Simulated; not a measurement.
# Pb4Pd2, PBE: a self-consistent calculation at fixed positions

Program: an electronic-structure code (development build), plane waves with its own PAW datasets. The cell is strained, with displaced atoms. It was generated, and needn't be a real material.

## Input

Lengths are in Å, energies in eV and positions fractional. Keys for the starting density, mixing and convergence are left out.

```yaml
crystal:
  lattice:
    - [-3.356424, 3.586131, 2.97971]
    - [3.444444, -3.507614, 2.990868]
    - [3.293254, 3.444444, -2.887517]
  atoms:
    - { symbol: Pb, position: [0.658012, 0.145713, 0.821248] }
    - { symbol: Pb, position: [0.166112, 0.366567, 0.527933] }
    - { symbol: Pb, position: [0.343559, 0.851862, 0.205181] }
    - { symbol: Pb, position: [0.831063, 0.636113, 0.470063] }
    - { symbol: Pd, position: [0.241896, 0.215957, 0.963755] }
    - { symbol: Pd, position: [0.738556, 0.773021, 0.01046] }
kpoints:
  mp_grid: { grid: [4, 4, 4], shift: [0.0, 0.0, 0.5] }
magnetization:
  spin_polarized: false
scf:
  occupations: { method: fermi_dirac }
  lower_state_search: "off"
hamiltonian:
  pseudopotentials: { kind: paw }
  xc: pbe
basis:
  ecutwfc: 420
```

## Result

- Free energy: -61572.1826 eV per cell, -10262.0304 eV per atom (its zero depends on the PAW datasets)
- Energy extrapolated to zero smearing: -61572.1392 eV per cell
- Valence electrons: 92
- k-points at the start of the run: 32
- Spin: not polarised

Electrons near each atom are the smooth valence density's integral over a sphere (radii in Å: Pb 1.40, Pd 1.40). The spheres may overlap, only waves up to 11 Å⁻¹ are summed, and the values aren't ionic charges.

| Atom | Electrons |
|---|---|
| Pb 1 | 12.05 |
| Pb 2 | 12.03 |
| Pb 3 | 12.02 |
| Pb 4 | 12.03 |
| Pd 5 | 17.23 |
| Pd 6 | 17.23 |

Long-wave Fourier components of the smooth valence density, as the integral over the cell of the density times exp(-iG·r), in electrons:

| h k l | d, Å | Re | Im |
|---|---|---|---|
| 1 -1 0 | 4.909 | 15.3 | 1.19 |
| 0 0 1 | 4.817 | 16.4 | 1.66 |
| 1 0 0 | 4.610 | -1.46 | 0.13 |
| 0 1 0 | 4.535 | 4.06 | 0.39 |
| 0 1 -1 | 4.490 | 0.71 | -1.18 |
| 1 0 -1 | 4.400 | -5.84 | 0.98 |
| 1 -1 1 | 3.514 | 10.3 | 3.30 |
| 1 -1 -1 | 3.367 | 16.5 | -1.67 |
| 1 1 -1 | 2.983 | 6.44 | 0.84 |
| 2 -1 0 | 2.790 | 16.0 | -0.15 |
| 1 0 1 | 2.788 | -15.0 | 1.53 |
| 1 -2 1 | 2.768 | 24.6 | 0.12 |
| 1 -2 0 | 2.740 | -13.4 | -0.20 |
| 0 1 1 | 2.734 | 30.3 | -0.19 |

This state isn't known to be the ground state.
